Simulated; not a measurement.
# BeK4As2, a composed functional: a self-consistent calculation at fixed positions

Program: an electronic-structure code (development build), plane waves with its own PAW datasets. The cell matches entry 8104384 of the Crystallography Open Database, at 1.022 times its volume per atom.

## Input

Lengths are in Å, energies in eV and positions fractional. Keys for the starting density, mixing and convergence are left out.

```yaml
crystal:
  lattice:
    - [2.860839, 4.955118, 0.0]
    - [-2.860839, 4.955118, 0.0]
    - [0.0, -3.303409, 8.662037]
  atoms:
    - { symbol: Be, position: [0.0, 0.0, 0.0] }
    - { symbol: K, position: [0.37615, 0.37615, 0.12845] }
    - { symbol: K, position: [0.62385, 0.62385, 0.87155] }
    - { symbol: As, position: [0.07985, 0.07985, 0.23955] }
    - { symbol: As, position: [0.92015, 0.92015, 0.76045] }
    - { symbol: K, position: [0.20833, 0.20833, 0.62499] }
    - { symbol: K, position: [0.79167, 0.79167, 0.37501] }
kpoints:
  mp_grid: { grid: [4, 4, 2], shift: [0.0, 0.0, 0.5] }
magnetization:
  spin_polarized: false
scf:
  occupations: { method: gaussian, width: 0.0576 }
  lower_state_search: "off"
hamiltonian:
  pseudopotentials: { kind: paw }
  xc: { exchange: r2scan, correlation: pbesol }
basis:
  ecutwfc: 500
```

## Result

- Free energy: -16021.8225 eV per cell, -2288.8318 eV per atom (its zero depends on the PAW datasets)
- Energy extrapolated to zero smearing: -16021.8225 eV per cell
- Valence electrons: 68
- k-points at the start of the run: 10
- Spin: not polarised

Electrons near each atom are the smooth valence density's integral over a sphere (radii in Å: Be 1.31, K 1.40, As 1.40). The spheres may overlap, only waves up to 11 Å⁻¹ are summed, and the values aren't ionic charges.

| Atom | Electrons |
|---|---|
| Be 1 | 2.03 |
| K 2 | 7.83 |
| K 3 | 7.83 |
| As 4 | 14.14 |
| As 5 | 14.14 |
| K 6 | 7.83 |
| K 7 | 7.83 |

Long-wave Fourier components of the smooth valence density, as its integral over the cell times exp(-iG·r), in electrons:

| h k l | d, Å | Re | Im |
|---|---|---|---|
| 0 0 1 | 8.662 | 3.37 | 0.00 |
| 1 1 -1 | 4.867 | 17.8 | 0.00 |
| 0 1 0 | 4.867 | 17.8 | 0.00 |
| 1 0 0 | 4.867 | 17.8 | 0.00 |
| 1 1 0 | 4.630 | 3.42 | 0.00 |
| 0 1 -1 | 4.630 | 3.42 | 0.00 |
| 1 0 -1 | 4.630 | 3.42 | 0.00 |
| 0 0 2 | 4.331 | -24.4 | 0.00 |
| 0 1 1 | 3.940 | -15.3 | 0.00 |
| 1 1 -2 | 3.940 | -15.3 | 0.00 |
| 1 0 1 | 3.940 | -15.3 | 0.00 |
| 1 1 1 | 3.586 | 2.28 | 0.00 |
| 0 1 -2 | 3.586 | 2.28 | 0.00 |
| 1 0 -2 | 3.586 | 2.28 | 0.00 |

This state isn't known to be the ground state.
